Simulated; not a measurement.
# I4Au4, a composed functional: a self-consistent calculation at fixed positions

Program: an electronic-structure code (development build), plane waves with its own PAW datasets. The cell is a crystal's, with a point defect. It was generated, and needn't be a real material.

## Input

Lengths are in Å, energies in eV and positions fractional. Keys for the starting density, mixing and convergence are left out.

```yaml
crystal:
  lattice:
    - [4.413761, 0.048693, 0.015073]
    - [0.048693, 4.292005, 0.037148]
    - [0.047574, 0.117252, 13.659463]
  atoms:
    - { symbol: I, position: [0.0027, 0.026692, 0.999951] }
    - { symbol: Au, position: [0.512223, 0.989261, 0.493228] }
    - { symbol: Au, position: [0.507408, 0.534468, 0.999707] }
    - { symbol: Au, position: [0.023387, 0.495038, 0.507238] }
    - { symbol: I, position: [0.225353, 0.235082, 0.148616] }
    - { symbol: I, position: [0.232819, 0.250749, 0.646557] }
    - { symbol: Au, position: [0.777555, 0.754164, 0.351565] }
    - { symbol: I, position: [0.760299, 0.748143, 0.84471] }
kpoints:
  mp_grid: { grid: [4, 4, 2], shift: [0.5, 0.0, 0.0] }
magnetization:
  spin_polarized: false
scf:
  occupations: { method: fermi_dirac }
  lower_state_search: "off"
hamiltonian:
  pseudopotentials: { kind: paw }
  xc: { exchange: { slater: 0.19, b88: 0.81 }, correlation: vwn5 }
basis:
  ecutwfc: 420
```

## Result

- Free energy: -83017.4832 eV per cell, -10377.1854 eV per atom (its zero depends on the PAW datasets)
- Energy extrapolated to zero smearing: -83017.4823 eV per cell
- Valence electrons: 144
- k-points at the start of the run: 16
- Spin: not polarised

Electrons near each atom are the smooth valence density's integral over a sphere (radii in Å: I 1.40, Au 1.40). The spheres may overlap, only waves up to 11 Å⁻¹ are summed, and the values aren't ionic charges.

| Atom | Electrons |
|---|---|
| I 1 | 15.34 |
| Au 2 | 17.84 |
| Au 3 | 17.92 |
| Au 4 | 17.99 |
| I 5 | 15.28 |
| I 6 | 15.30 |
| Au 7 | 17.83 |
| I 8 | 15.24 |

Long-wave Fourier components of the smooth valence density, as its integral over the cell times exp(-iG·r), in electrons:

| h k l | d, Å | Re | Im |
|---|---|---|---|
| 0 0 1 | 13.658 | -4.01 | -1.22 |
| 0 0 2 | 6.829 | 47.4 | 1.49 |
| 0 0 3 | 4.553 | -0.48 | -1.68 |
| 1 0 0 | 4.413 | 4.64 | 1.46 |
| 0 1 0 | 4.291 | -0.52 | 3.66 |
| 1 0 1 | 4.207 | -1.38 | -0.42 |
| 1 0 -1 | 4.191 | -3.79 | 0.72 |
| 0 1 1 | 4.114 | -0.18 | -3.67 |
| 0 1 -1 | 4.074 | -2.67 | 1.80 |
| 1 0 2 | 3.718 | -50.6 | -4.68 |
| 1 0 -2 | 3.695 | 42.7 | 0.24 |
| 0 1 2 | 3.662 | -48.6 | 1.33 |
| 0 1 -2 | 3.605 | 43.9 | -1.80 |
| 0 0 4 | 3.414 | 11.8 | -2.90 |

This state isn't known to be the ground state.
